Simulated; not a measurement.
# LuH2K2F2, a composed functional: a self-consistent calculation at fixed positions

Program: an electronic-structure code (development build), plane waves with its own PAW datasets. The cell is a stack of two films. It was generated, and needn't be a real material.

## Input

Lengths are in Å, energies in eV and positions fractional. Keys for the starting density, mixing and convergence are left out.

```yaml
crystal:
  lattice:
    - [3.649322, 0.046401, -0.021809]
    - [1.864846, 3.141398, -0.018049]
    - [-0.057275, -0.021666, 9.450142]
  atoms:
    - { symbol: Lu, position: [0.314539, 0.919857, 0.14423] }
    - { symbol: H, position: [0.648595, 0.264502, 0.207985] }
    - { symbol: H, position: [0.955637, 0.672425, 0.068723] }
    - { symbol: K, position: [0.531814, 0.418904, 0.366748] }
    - { symbol: K, position: [0.188311, 0.090591, 0.710874] }
    - { symbol: F, position: [0.87212, 0.757683, 0.546535] }
    - { symbol: F, position: [0.56043, 0.397998, 0.881836] }
kpoints:
  mp_grid: { grid: [6, 6, 2], shift: [0.0, 0.0, 0.0] }
magnetization:
  spin_polarized: false
scf:
  occupations: { method: fermi_dirac }
  lower_state_search: "off"
hamiltonian:
  pseudopotentials: { kind: paw }
  xc: { exchange: { rpw86: 0.18, b88: 0.82 }, correlation: pbesol }
basis:
  ecutwfc: 420
```

## Result

- Free energy: -19541.1568 eV per cell, -2791.5938 eV per atom (its zero depends on the PAW datasets)
- Energy extrapolated to zero smearing: -19541.1187 eV per cell
- Valence electrons: 59
- k-points at the start of the run: 40
- Spin: not polarised

Electrons near each atom are the smooth valence density's integral over a sphere (radii in Å: Lu 1.40, H 0.66, K 1.40, F 0.96). The spheres may overlap, only waves up to 11 Å⁻¹ are summed, and the values aren't ionic charges.

| Atom | Electrons |
|---|---|
| Lu 1 | 22.91 |
| H 2 | 0.81 |
| H 3 | 0.68 |
| K 4 | 8.28 |
| K 5 | 7.89 |
| F 6 | 6.69 |
| F 7 | 6.64 |

Long-wave Fourier components of the smooth valence density, as its integral over the cell times exp(-iG·r), in electrons:

| h k l | d, Å | Re | Im |
|---|---|---|---|
| 0 0 1 | 9.450 | 6.74 | -11.4 |
| 0 0 2 | 4.725 | -6.04 | -15.1 |
| 1 1 0 | 3.184 | 7.57 | -14.5 |
| 0 0 3 | 3.150 | -16.1 | -5.44 |
| 0 1 0 | 3.117 | 10.4 | 5.33 |
| 1 0 0 | 3.114 | -11.0 | -12.7 |
| 1 1 -1 | 3.029 | 14.3 | -8.86 |
| 1 1 1 | 3.006 | -3.54 | -16.2 |
| 1 0 -1 | 2.965 | 0.62 | -19.6 |
| 0 1 -1 | 2.964 | -0.31 | 7.08 |
| 0 1 1 | 2.957 | 14.7 | -7.05 |
| 1 0 1 | 2.951 | -17.0 | -2.55 |
| 1 1 -2 | 2.656 | 14.1 | 0.79 |
| 1 1 2 | 2.625 | -20.8 | 20.7 |

This state isn't known to be the ground state.
